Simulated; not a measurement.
# K2Au2S2, r2SCAN: a self-consistent calculation at fixed positions

Program: an electronic-structure code (development build), plane waves with its own PAW datasets. The cell is strained, with displaced atoms. It was generated, and needn't be a real material.

## Input

Lengths are in Å, energies in eV and positions fractional. Keys for the starting density, mixing and convergence are left out.

```yaml
crystal:
  lattice:
    - [3.021798, 3.602727, -0.046812]
    - [3.28997, -3.818084, -0.046509]
    - [0.096519, 0.000252, -6.286241]
  atoms:
    - { symbol: K, position: [0.411812, 0.663232, 0.719918] }
    - { symbol: K, position: [0.617136, 0.341529, 0.248569] }
    - { symbol: Au, position: [0.983645, 0.978666, 0.011425] }
    - { symbol: Au, position: [0.017722, 0.007372, 0.518382] }
    - { symbol: S, position: [0.816631, 0.224451, 0.76542] }
    - { symbol: S, position: [0.207541, 0.824204, 0.260033] }
kpoints:
  mp_grid: { grid: [4, 4, 3], shift: [0.0, 0.5, 0.5] }
magnetization:
  spin_polarized: false
scf:
  occupations: { method: fermi_dirac }
  lower_state_search: "off"
hamiltonian:
  pseudopotentials: { kind: paw }
  xc: r2scan
basis:
  ecutwfc: 500
```

## Result

- Free energy: -31227.6310 eV per cell, -5204.6052 eV per atom (its zero depends on the PAW datasets)
- Energy extrapolated to zero smearing: -31227.6310 eV per cell
- Valence electrons: 68
- k-points at the start of the run: 24
- Spin: not polarised

Electrons near each atom are the smooth valence density's integral over a sphere (radii in Å: K 1.40, Au 1.40, S 1.32). The spheres may overlap, only waves up to 11 Å⁻¹ are summed, and the values aren't ionic charges.

| Atom | Electrons |
|---|---|
| K 1 | 7.87 |
| K 2 | 7.87 |
| Au 3 | 18.31 |
| Au 4 | 18.29 |
| S 5 | 5.74 |
| S 6 | 5.95 |

Long-wave Fourier components of the smooth valence density, as the integral over the cell of the density times exp(-iG·r), in electrons:

| h k l | d, Å | Re | Im |
|---|---|---|---|
| 0 0 1 | 6.284 | -1.11 | 0.59 |
| 0 1 0 | 4.973 | 26.8 | 1.06 |
| 1 0 0 | 4.640 | 22.7 | 0.63 |
| 0 1 1 | 3.944 | -2.53 | 0.66 |
| 0 1 -1 | 3.857 | 3.49 | 1.18 |
| 1 0 1 | 3.775 | 1.69 | 4.69 |
| 1 -1 0 | 3.704 | 20.6 | -1.69 |
| 1 0 -1 | 3.692 | 0.36 | 3.55 |
| 1 -1 1 | 3.193 | -13.9 | 0.69 |
| 1 -1 -1 | 3.188 | 13.8 | -1.43 |
| 1 1 0 | 3.149 | 38.9 | -1.33 |
| 0 0 2 | 3.142 | 8.02 | -5.65 |
| 1 1 1 | 2.850 | 3.02 | 4.71 |
| 1 1 -1 | 2.782 | -4.60 | 4.60 |

This state isn't known to be the ground state.
